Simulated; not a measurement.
# Ti2O2Cl2, PBE0: a self-consistent calculation at fixed positions

Program: an electronic-structure code (development build), plane waves with its own PAW datasets. The cell is a known structure type with other elements put in, then strained and with its atoms displaced. It was generated, and needn't be a real material.

## Input

Lengths are in Å, energies in eV and positions fractional. Keys for the starting density, mixing and convergence are left out.

```yaml
crystal:
  lattice:
    - [3.665823, 0.017746, -0.071872]
    - [0.01634, 3.372988, 0.081682]
    - [-0.161869, 0.19979, 7.976785]
  atoms:
    - { symbol: Ti, position: [0.248547, 0.743441, 0.109588], spin: 1.0 }
    - { symbol: Ti, position: [0.750613, 0.253014, 0.889205], spin: 1.0 }
    - { symbol: O, position: [0.24898, 0.249381, 0.945624] }
    - { symbol: O, position: [0.758734, 0.75563, 0.053822] }
    - { symbol: Cl, position: [0.256599, 0.253108, 0.327826] }
    - { symbol: Cl, position: [0.741072, 0.755769, 0.673225] }
kpoints:
  mp_grid: { grid: [5, 5, 3], shift: [0, 0, 0] }
magnetization:
  spin_polarized: true
scf:
  occupations: { method: fermi_dirac }
hamiltonian:
  pseudopotentials: { kind: paw }
  xc: pbe0
basis:
  ecutwfc: 420
```

## Result

- Free energy: -8303.8489 eV per cell, -1383.9748 eV per atom (its zero depends on the PAW datasets)
- Energy extrapolated to zero smearing: -8303.8489 eV per cell
- Valence electrons: 50
- k-points at the start of the run: 38
- Spin: collinear
- Total spin moment of the cell: about 2.0 μB

Electrons near each atom are the smooth valence density's integral over a sphere (radii in Å: Ti 1.40, O 0.95, Cl 1.28). The spheres may overlap, only waves up to 11 Å⁻¹ are summed, and the values aren't ionic charges. The spin moments are the program's own, from other spheres that don't overlap.

| Atom | Electrons | Spin moment, μB |
|---|---|---|
| Ti 1 | 11.63 | 0.64 |
| Ti 2 | 11.62 | 0.65 |
| O 3 | 5.89 | 0.00 |
| O 4 | 5.90 | 0.00 |
| Cl 5 | 6.30 | 0.01 |
| Cl 6 | 6.30 | 0.01 |

Long-wave Fourier components of the smooth valence density, as its integral over the cell times exp(-iG·r), in electrons:

| h k l | d, Å | Re | Im |
|---|---|---|---|
| 0 0 1 | 7.965 | 21.7 | 0.10 |
| 0 0 2 | 3.982 | 5.79 | 0.09 |
| 1 0 0 | 3.663 | 0.02 | -0.01 |
| 1 0 -1 | 3.380 | 14.6 | 0.15 |
| 0 1 0 | 3.370 | -0.24 | -0.01 |
| 1 0 1 | 3.279 | -13.1 | -0.18 |
| 0 1 1 | 3.160 | 5.69 | 0.31 |
| 0 1 -1 | 3.050 | -6.05 | -0.18 |
| 1 0 -2 | 2.752 | 3.36 | 0.01 |
| 0 0 3 | 2.655 | 3.84 | -0.11 |
| 1 0 2 | 2.644 | -2.65 | -0.25 |
| 0 1 2 | 2.638 | 22.6 | 0.01 |
| 0 1 -2 | 2.512 | -21.3 | 0.14 |
| 1 1 0 | 2.494 | -0.58 | 0.61 |

This state isn't known to be the ground state. A hybrid can settle in a wrong state on a partly filled d or f shell, so these values are doubtful.
